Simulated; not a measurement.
# HfFe2O4, r2SCAN: a self-consistent calculation at fixed positions

Program: an electronic-structure code (development build), plane waves with its own PAW datasets. The cell is a known structure type with other elements put in, then strained and with its atoms displaced. It was generated, and needn't be a real material.

## Input

Lengths are in Å, energies in eV and positions fractional. Keys for the starting density, mixing and convergence are left out.

```yaml
crystal:
  lattice:
    - [3.427543, 0.004719, -0.004836]
    - [-1.709685, 2.973226, 0.00078]
    - [-1.724099, 0.984926, 8.312923]
  atoms:
    - { symbol: Hf, position: [0.013676, 0.04091, 0.982105] }
    - { symbol: Fe, position: [0.193923, 0.788647, 0.642613] }
    - { symbol: Fe, position: [0.770842, 0.214777, 0.353162] }
    - { symbol: O, position: [0.294031, 0.721729, 0.881389] }
    - { symbol: O, position: [0.651931, 0.298897, 0.120043] }
    - { symbol: O, position: [0.159665, 0.87435, 0.392712] }
    - { symbol: O, position: [0.893514, 0.152452, 0.615884] }
kpoints:
  mp_grid: { grid: [6, 6, 2], shift: [0.5, 0.5, 0.0] }
magnetization:
  spin_polarized: false
scf:
  occupations: { method: fermi_dirac }
  lower_state_search: "off"
hamiltonian:
  pseudopotentials: { kind: paw }
  xc: r2scan
basis:
  ecutwfc: 500
```

## Result

- Free energy: -26979.3327 eV per cell, -3854.1904 eV per atom (its zero depends on the PAW datasets)
- Energy extrapolated to zero smearing: -26979.2171 eV per cell
- Valence electrons: 82
- k-points at the start of the run: 36
- Spin: not polarised

Electrons near each atom are the smooth valence density's integral over a sphere (radii in Å: Hf 1.40, Fe 1.40, O 0.95). The spheres may overlap, only waves up to 11 Å⁻¹ are summed, and the values aren't ionic charges.

| Atom | Electrons |
|---|---|
| Hf 1 | 23.99 |
| Fe 2 | 16.02 |
| Fe 3 | 15.93 |
| O 4 | 5.83 |
| O 5 | 5.74 |
| O 6 | 5.67 |
| O 7 | 5.68 |

Long-wave Fourier components of the smooth valence density, as its integral over the cell times exp(-iG·r), in electrons:

| h k l | d, Å | Re | Im |
|---|---|---|---|
| 0 0 1 | 8.311 | 5.03 | 2.66 |
| 0 0 2 | 4.155 | 16.0 | 4.24 |
| 0 1 0 | 2.955 | 25.3 | -4.72 |
| 1 0 0 | 2.952 | 24.4 | -2.53 |
| 1 -1 -1 | 2.946 | 26.7 | 0.84 |
| 1 0 -1 | 2.894 | -12.1 | -6.76 |
| 0 1 1 | 2.894 | -10.9 | -1.99 |
| 1 -1 0 | 2.885 | -10.9 | -1.01 |
| 0 0 3 | 2.770 | 34.5 | 5.96 |
| 0 1 -1 | 2.686 | 24.3 | -5.89 |
| 1 0 1 | 2.681 | 23.5 | 4.05 |
| 1 -1 -2 | 2.681 | 26.5 | 1.88 |
| 1 0 -2 | 2.557 | 20.6 | -4.01 |
| 0 1 2 | 2.554 | 20.7 | 1.07 |

This state isn't known to be the ground state.
